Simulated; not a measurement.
# Cu4Cr2, r2SCAN: a self-consistent calculation at fixed positions

Program: an electronic-structure code (development build), plane waves with its own PAW datasets. The cell is a known structure type with other elements put in, at an estimated volume. It was generated, and needn't be a real material.

## Input

Lengths are in Å, energies in eV and positions fractional. Keys for the starting density, mixing and convergence are left out.

```yaml
crystal:
  lattice:
    - [-3.03746184, 3.03746184, 2.63367656]
    - [3.03746184, -3.03746184, 2.63367656]
    - [3.03746184, 3.03746184, -2.63367656]
  atoms:
    - { symbol: Cu, position: [0.6704, 0.1704, 0.8408] }
    - { symbol: Cu, position: [0.1704, 0.3296, 0.5] }
    - { symbol: Cu, position: [0.3296, 0.8296, 0.1592] }
    - { symbol: Cu, position: [0.8296, 0.6704, 0.5] }
    - { symbol: Cr, position: [0.25, 0.25, 0.0] }
    - { symbol: Cr, position: [0.75, 0.75, 0.0] }
kpoints:
  mp_grid: { grid: [5, 5, 4], shift: [0.5, 0.5, 0.0] }
magnetization:
  spin_polarized: false
scf:
  occupations: { method: gaussian, width: 0.0211 }
  lower_state_search: "off"
hamiltonian:
  pseudopotentials: { kind: paw }
  xc: r2scan
basis:
  ecutwfc: 500
```

## Result

- Free energy: -33283.0299 eV per cell, -5547.1717 eV per atom (its zero depends on the PAW datasets)
- Energy extrapolated to zero smearing: -33283.0283 eV per cell
- Valence electrons: 104
- k-points at the start of the run: 33
- Spin: not polarised

Electrons near each atom are the smooth valence density's integral over a sphere (radii in Å: Cu 1.40, Cr 1.40). The spheres may overlap, only waves up to 11 Å⁻¹ are summed, and the values aren't ionic charges.

| Atom | Electrons |
|---|---|
| Cu 1 | 18.38 |
| Cu 2 | 18.38 |
| Cu 3 | 18.38 |
| Cu 4 | 18.38 |
| Cr 5 | 13.29 |
| Cr 6 | 13.29 |

Long-wave Fourier components of the smooth valence density, as its integral over the cell times exp(-iG·r), in electrons:

| h k l | d, Å | Re | Im |
|---|---|---|---|
| 0 0 1 | 4.296 | 7.42 | 0.00 |
| 1 -1 0 | 4.296 | 7.42 | 0.00 |
| 1 -1 1 | 3.038 | -12.9 | 0.00 |
| 1 -1 -1 | 3.038 | -12.9 | 0.00 |
| 1 1 -1 | 2.634 | 37.8 | 0.00 |
| 0 1 1 | 2.414 | 38.2 | 0.00 |
| 0 1 -2 | 2.414 | -38.2 | 0.00 |
| 1 0 1 | 2.414 | -38.2 | 0.00 |
| 1 0 -2 | 2.414 | 38.2 | 0.00 |
| 1 -2 0 | 2.414 | -38.2 | 0.00 |
| 1 -2 1 | 2.414 | 38.2 | 0.00 |
| 2 -1 0 | 2.414 | 38.2 | 0.00 |
| 2 -1 -1 | 2.414 | -38.2 | 0.00 |
| 0 2 -1 | 2.245 | -26.0 | 0.00 |

This state isn't known to be the ground state.
